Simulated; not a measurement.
# Ni4CeCd, a composed functional: a self-consistent calculation at fixed positions

Program: an electronic-structure code (development build), plane waves with its own PAW datasets. The cell is strained, with displaced atoms. It was generated, and needn't be a real material.

## Input

Lengths are in Å, energies in eV and positions fractional. Keys for the starting density, mixing and convergence are left out.

```yaml
crystal:
  lattice:
    - [-0.025719, 3.575442, 3.555075]
    - [3.543661, -0.024772, 3.554128]
    - [3.536659, 3.567494, -0.01777]
  atoms:
    - { symbol: Ni, position: [0.621689, 0.588127, 0.632939] }
    - { symbol: Ni, position: [0.121838, 0.608635, 0.659818] }
    - { symbol: Ni, position: [0.687164, 0.640846, 0.076839] }
    - { symbol: Ni, position: [0.57431, 0.190529, 0.595063] }
    - { symbol: Ce, position: [0.20623, 0.269333, 0.273184] }
    - { symbol: Cd, position: [0.993377, 0.029627, 0.974196] }
kpoints:
  mp_grid: { grid: [3, 3, 3], shift: [0, 0, 0] }
magnetization:
  spin_polarized: false
scf:
  occupations: { method: cold, width: 0.0155 }
hamiltonian:
  pseudopotentials: { kind: paw }
  xc:
    exchange: pbe
    correlation: pbe
    exx: { coeff: 0.206, omega: 0.121 }
basis:
  ecutwfc: 420
```

## Result

The hybrid ran on the mesh above. Its free energy and density were then corrected to a 4×4×5 mesh, by adding the change that a PBE run showed between the two meshes.

- Free energy: -38187.8448 eV per cell, -6364.6408 eV per atom (its zero depends on the PAW datasets)
- Valence electrons: 104
- k-points at the start of the run: 14
- Spin: not polarised

Electrons near each atom are the smooth valence density's integral over a sphere (radii in Å: Ni 1.38, Ce 1.40, Cd 1.40). The spheres may overlap, only waves up to 11 Å⁻¹ are summed, and the values aren't ionic charges.

| Atom | Electrons |
|---|---|
| Ni 1 | 17.87 |
| Ni 2 | 18.01 |
| Ni 3 | 17.90 |
| Ni 4 | 17.92 |
| Ce 5 | 9.41 |
| Cd 6 | 18.89 |

Long-wave Fourier components of the smooth valence density, as its integral over the cell times exp(-iG·r), in electrons:

| h k l | d, Å | Re | Im |
|---|---|---|---|
| 1 0 0 | 4.132 | -1.89 | 15.2 |
| 0 1 0 | 4.130 | -14.5 | 5.60 |
| 0 0 1 | 4.120 | -3.02 | 21.7 |
| 1 1 1 | 4.092 | -10.1 | -10.3 |
| 1 0 1 | 3.584 | 19.8 | 3.78 |
| 1 1 0 | 3.563 | 5.32 | -1.03 |
| 0 1 1 | 3.553 | 10.6 | 0.89 |
| 1 -1 0 | 2.535 | 16.8 | -9.61 |
| 0 1 -1 | 2.533 | 16.2 | 15.4 |
| 1 0 -1 | 2.523 | 17.5 | 7.34 |
| 2 1 1 | 2.521 | 11.9 | -2.05 |
| 1 1 2 | 2.512 | 13.6 | -2.00 |
| 1 2 1 | 2.509 | 15.8 | -7.10 |
| 1 -1 1 | 2.166 | 28.5 | -4.58 |

This state isn't known to be the ground state.
